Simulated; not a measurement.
# Al3Sb3Sn2Au2Mg2, PBE: a self-consistent calculation at fixed positions

Program: an electronic-structure code (development build), plane waves with its own PAW datasets. The cell is a stack of two films. It was generated, and needn't be a real material.

## Input

Lengths are in Å, energies in eV and positions fractional. Keys for the starting density, mixing and convergence are left out.

```yaml
crystal:
  lattice:
    - [4.386547, 0.000202, -0.000492]
    - [0.000243, 5.273366, 0.00037]
    - [-0.001483, 0.000927, 13.221463]
  atoms:
    - { symbol: Al, position: [0.085339, 0.039229, 0.088524] }
    - { symbol: Al, position: [0.600937, 0.544938, 0.275806] }
    - { symbol: Al, position: [0.139431, 0.054428, 0.451719] }
    - { symbol: Sb, position: [0.601459, 0.286979, 0.104497] }
    - { symbol: Sb, position: [0.116862, 0.813895, 0.269425] }
    - { symbol: Sb, position: [0.634541, 0.279263, 0.452959] }
    - { symbol: Sn, position: [0.401597, 0.982124, 0.617807] }
    - { symbol: Sn, position: [0.899955, 0.525667, 0.821498] }
    - { symbol: Au, position: [0.384688, 0.487275, 0.720452] }
    - { symbol: Au, position: [0.904319, 0.022453, 0.92373] }
    - { symbol: Mg, position: [0.896976, 0.517425, 0.626139] }
    - { symbol: Mg, position: [0.397481, 0.016291, 0.83346] }
kpoints:
  mp_grid: { grid: [4, 4, 2], shift: [0.0, 0.5, 0.5] }
magnetization:
  spin_polarized: false
scf:
  occupations: { method: fermi_dirac }
  lower_state_search: "off"
hamiltonian:
  pseudopotentials: { kind: paw }
  xc: pbe
basis:
  ecutwfc: 420
```

## Result

- Free energy: -63258.6313 eV per cell, -5271.5526 eV per atom (its zero depends on the PAW datasets)
- Energy extrapolated to zero smearing: -63258.5520 eV per cell
- Valence electrons: 140
- k-points at the start of the run: 16
- Spin: not polarised

Electrons near each atom are the smooth valence density's integral over a sphere (radii in Å: Al 1.40, Sb 1.40, Sn 1.40, Au 1.40, Mg 1.40). The spheres may overlap, only waves up to 11 Å⁻¹ are summed, and the values aren't ionic charges.

| Atom | Electrons |
|---|---|
| Al 1 | 2.35 |
| Al 2 | 2.10 |
| Al 3 | 2.31 |
| Sb 4 | 13.25 |
| Sb 5 | 13.28 |
| Sb 6 | 13.39 |
| Sn 7 | 12.34 |
| Sn 8 | 12.39 |
| Au 9 | 18.13 |
| Au 10 | 18.03 |
| Mg 11 | 9.20 |
| Mg 12 | 9.10 |

Long-wave Fourier components of the smooth valence density, as its integral over the cell times exp(-iG·r), in electrons:

| h k l | d, Å | Re | Im |
|---|---|---|---|
| 0 0 1 | 13.222 | 2.06 | 30.8 |
| 0 0 2 | 6.611 | -15.0 | 1.69 |
| 0 1 0 | 5.273 | 1.35 | -13.7 |
| 0 1 1 | 4.898 | 13.6 | -13.5 |
| 0 1 -1 | 4.898 | 12.9 | 9.28 |
| 0 0 3 | 4.407 | -4.09 | 3.94 |
| 1 0 0 | 4.386 | -6.27 | 5.40 |
| 1 0 -1 | 4.164 | 9.86 | 13.5 |
| 1 0 1 | 4.163 | 18.3 | 3.99 |
| 0 1 2 | 4.123 | 16.8 | -7.46 |
| 0 1 -2 | 4.122 | 25.4 | -38.6 |
| 1 0 -2 | 3.655 | 7.36 | 3.76 |
| 1 0 2 | 3.655 | -7.88 | 44.9 |
| 0 1 3 | 3.382 | -26.7 | 45.8 |

This state isn't known to be the ground state.
